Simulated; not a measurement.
# CdTiO3, a composed functional: a self-consistent calculation at fixed positions

Program: an electronic-structure code (development build), plane waves with its own PAW datasets. The cell is strained, with displaced atoms. It was generated, and needn't be a real material.

## Input

Lengths are in Å, energies in eV and positions fractional. Keys for the starting density, mixing and convergence are left out.

```yaml
crystal:
  lattice:
    - [3.792205, 0.05357, 0.047736]
    - [0.05357, 3.881031, -0.050911]
    - [0.047736, -0.050911, 3.687838]
  atoms:
    - { symbol: Cd, position: [0.006331, 0.019604, 0.013346] }
    - { symbol: Ti, position: [0.499528, 0.511106, 0.489055], spin: 1.0 }
    - { symbol: O, position: [0.988486, 0.994136, 0.485321] }
    - { symbol: O, position: [0.484717, 0.001771, 0.016468] }
    - { symbol: O, position: [0.020057, 0.49354, 0.008597] }
kpoints:
  mp_grid: { grid: [5, 5, 5], shift: [0, 0, 0] }
magnetization:
  spin_polarized: true
scf:
  occupations: { method: fermi_dirac, width: 0.0232 }
hamiltonian:
  pseudopotentials: { kind: paw }
  xc:
    exchange: pbe
    correlation: pbe
    exx: [{ coeff: 0.307, omega: 0.861 }, { coeff: 0.066 }]
basis:
  ecutwfc: 420
```

## Result

- Free energy: -12450.5053 eV per cell, -2490.1011 eV per atom (its zero depends on the PAW datasets)
- Energy extrapolated to zero smearing: -12450.5047 eV per cell
- Valence electrons: 50
- k-points at the start of the run: 63
- Spin: collinear
- Total spin moment of the cell: about 1.5 μB

Electrons near each atom are the smooth valence density's integral over a sphere (radii in Å: Cd 1.40, Ti 1.40, O 0.95). The spheres may overlap, only waves up to 11 Å⁻¹ are summed, and the values aren't ionic charges. The spin moments are the program's own, from other spheres that don't overlap.

| Atom | Electrons | Spin moment, μB |
|---|---|---|
| Cd 1 | 20.89 | 0.00 |
| Ti 2 | 10.19 | 1.31 |
| O 3 | 5.88 | -0.01 |
| O 4 | 5.81 | -0.02 |
| O 5 | 5.77 | -0.03 |

Long-wave Fourier components of the smooth valence density, as the integral over the cell of the density times exp(-iG·r), in electrons:

| h k l | d, Å | Re | Im |
|---|---|---|---|
| 0 1 0 | 3.879 | 11.9 | -1.35 |
| 1 0 0 | 3.790 | 11.9 | -1.38 |
| 0 0 1 | 3.686 | 11.8 | -3.08 |
| 1 1 0 | 2.750 | 14.8 | -2.00 |
| 0 1 -1 | 2.709 | 14.8 | -1.21 |
| 1 0 1 | 2.678 | 14.5 | -2.41 |
| 1 -1 0 | 2.673 | 14.7 | 1.92 |
| 0 1 1 | 2.636 | 14.3 | -3.43 |
| 1 0 -1 | 2.609 | 14.4 | -0.93 |
| 1 1 -1 | 2.205 | -5.31 | -0.67 |
| 1 1 1 | 2.204 | -5.60 | -2.67 |
| 1 -1 1 | 2.203 | -5.24 | -0.47 |
| 1 -1 -1 | 2.127 | -5.19 | 1.50 |
| 0 2 0 | 1.939 | 22.1 | -2.47 |

This state isn't known to be the ground state. A hybrid can settle in a wrong state on a partly filled d or f shell, so these values are doubtful.
